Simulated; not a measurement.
# TmB2Ru3, a composed functional: a self-consistent calculation at fixed positions

Program: an electronic-structure code (development build), plane waves with its own PAW datasets. The cell is a known structure type with other elements put in, at an estimated volume. It was generated, and needn't be a real material.

## Input

Lengths are in Å, energies in eV and positions fractional. Keys for the starting density, mixing and convergence are left out.

```yaml
crystal:
  lattice:
    - [2.74794877, 4.75958231, 0.0]
    - [-2.74794877, 4.75958231, 0.0]
    - [0.0, 0.0, 3.03350213]
  atoms:
    - { symbol: Tm, position: [0.0, 0.0, 0.0], spin: 2.0 }
    - { symbol: B, position: [0.3333, 0.3334, 0.0] }
    - { symbol: B, position: [0.6666, 0.6667, 0.0] }
    - { symbol: Ru, position: [0.5, 0.5, 0.5], spin: -2.0 }
    - { symbol: Ru, position: [0.5, 0.0, 0.5], spin: 2.0 }
    - { symbol: Ru, position: [0.0, 0.5, 0.5], spin: -2.0 }
kpoints:
  mp_grid: { grid: [2, 2, 4], shift: [0, 0, 0] }
magnetization:
  spin_polarized: true
scf:
  occupations: { method: fermi_dirac }
hamiltonian:
  pseudopotentials: { kind: paw }
  xc:
    exchange: pbe
    correlation: pbe
    exx: { coeff: 0.425, omega: 0.289 }
basis:
  ecutwfc: 420
```

## Result

The hybrid ran on the mesh above. Its free energy and density were then corrected to a 4×4×6 mesh, by adding the change that a PBE run showed between the two meshes.

- Free energy: -30871.7706 eV per cell, -5145.2951 eV per atom (its zero depends on the PAW datasets)
- Valence electrons: 77
- Spin: collinear
- Total spin moment of the cell: about 1.1 μB

Electrons near each atom are the smooth valence density's integral over a sphere (radii in Å: Tm 1.40, B 1.15, Ru 1.40). The spheres may overlap, only waves up to 11 Å⁻¹ are summed, and the values aren't ionic charges. The spin moments are the program's own, from other spheres that don't overlap.

| Atom | Electrons | Spin moment, μB |
|---|---|---|
| Tm 1 | 20.65 | 2.14 |
| B 2 | 3.09 | 0.04 |
| B 3 | 3.09 | 0.04 |
| Ru 4 | 15.58 | -0.25 |
| Ru 5 | 15.58 | -0.25 |
| Ru 6 | 15.54 | -0.50 |

Long-wave Fourier components of the smooth valence density, as its integral over the cell times exp(-iG·r), in electrons:

| h k l | d, Å | Re | Im |
|---|---|---|---|
| 0 1 0 | 4.760 | 3.99 | 0.00 |
| 1 0 0 | 4.760 | 3.94 | 0.00 |
| 1 1 0 | 4.760 | 4.00 | 0.00 |
| 0 0 1 | 3.034 | -10.8 | 0.00 |
| 1 -1 0 | 2.748 | 7.92 | 0.00 |
| 1 2 0 | 2.748 | 7.92 | 0.00 |
| 2 1 0 | 2.748 | 7.93 | 0.00 |
| 0 1 1 | 2.558 | 21.1 | 0.00 |
| 0 1 -1 | 2.558 | 21.1 | 0.00 |
| 1 0 1 | 2.558 | 21.2 | 0.00 |
| 1 0 -1 | 2.558 | 21.2 | 0.00 |
| 1 1 1 | 2.558 | 21.1 | 0.00 |
| 1 1 -1 | 2.558 | 21.1 | 0.00 |
| 0 2 0 | 2.380 | 34.8 | 0.00 |

This state isn't known to be the ground state. An open f shell has many self-consistent states, and a run often ends in a higher one.
